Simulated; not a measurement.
# ZrRb2Cl6, PBE: a self-consistent calculation at fixed positions

Program: an electronic-structure code (development build), plane waves with its own PAW datasets. The cell is strained, with displaced atoms. It was generated, and needn't be a real material.

## Input

Lengths are in Å, energies in eV and positions fractional. Keys for the starting density, mixing and convergence are left out.

```yaml
crystal:
  lattice:
    - [-0.036358, 5.322007, 5.261154]
    - [5.168416, -0.042864, 5.26766]
    - [5.103591, 5.263689, 0.021961]
  atoms:
    - { symbol: Zr, position: [0.992347, 0.996908, 0.010157] }
    - { symbol: Rb, position: [0.237557, 0.253526, 0.244474] }
    - { symbol: Rb, position: [0.763528, 0.741864, 0.738924] }
    - { symbol: Cl, position: [0.770431, 0.235512, 0.229424] }
    - { symbol: Cl, position: [0.236206, 0.737471, 0.242211] }
    - { symbol: Cl, position: [0.239095, 0.75949, 0.762163] }
    - { symbol: Cl, position: [0.765178, 0.247683, 0.758088] }
    - { symbol: Cl, position: [0.230384, 0.241912, 0.751221] }
    - { symbol: Cl, position: [0.767632, 0.750197, 0.241283] }
kpoints:
  mp_grid: { grid: [3, 3, 3], shift: [0.5, 0.5, 0.0] }
magnetization:
  spin_polarized: false
scf:
  occupations: { method: fermi_dirac }
  lower_state_search: "off"
hamiltonian:
  pseudopotentials: { kind: paw }
  xc: pbe
basis:
  ecutwfc: 420
```

## Result

- Free energy: -17213.1960 eV per cell, -1912.5773 eV per atom (its zero depends on the PAW datasets)
- Energy extrapolated to zero smearing: -17213.1960 eV per cell
- Valence electrons: 72
- k-points at the start of the run: 14
- Spin: not polarised

Electrons near each atom are the smooth valence density's integral over a sphere (radii in Å: Zr 1.40, Rb 1.40, Cl 1.28). The spheres may overlap, only waves up to 11 Å⁻¹ are summed, and the values aren't ionic charges.

| Atom | Electrons |
|---|---|
| Zr 1 | 9.94 |
| Rb 2 | 7.43 |
| Rb 3 | 7.42 |
| Cl 4 | 6.27 |
| Cl 5 | 6.22 |
| Cl 6 | 6.23 |
| Cl 7 | 6.22 |
| Cl 8 | 6.22 |
| Cl 9 | 6.23 |

Long-wave Fourier components of the smooth valence density, as the integral over the cell of the density times exp(-iG·r), in electrons:

| h k l | d, Å | Re | Im |
|---|---|---|---|
| 0 1 0 | 6.094 | 9.86 | 0.20 |
| 1 0 0 | 6.083 | 14.4 | 0.35 |
| 1 1 1 | 6.027 | 13.5 | 0.22 |
| 0 0 1 | 5.994 | 11.4 | -0.49 |
| 1 0 1 | 5.314 | 7.21 | -0.43 |
| 1 1 0 | 5.253 | 7.10 | 0.43 |
| 0 1 1 | 5.153 | 7.24 | -0.68 |
| 2 1 1 | 3.741 | 9.07 | -0.02 |
| 1 -1 0 | 3.736 | 8.60 | 0.73 |
| 0 1 -1 | 3.730 | 8.46 | -0.34 |
| 1 2 1 | 3.689 | 8.45 | 0.78 |
| 1 0 -1 | 3.669 | 8.64 | 0.85 |
| 1 1 2 | 3.664 | 8.70 | 0.76 |
| 2 0 1 | 3.210 | 5.38 | 0.19 |

This state isn't known to be the ground state.
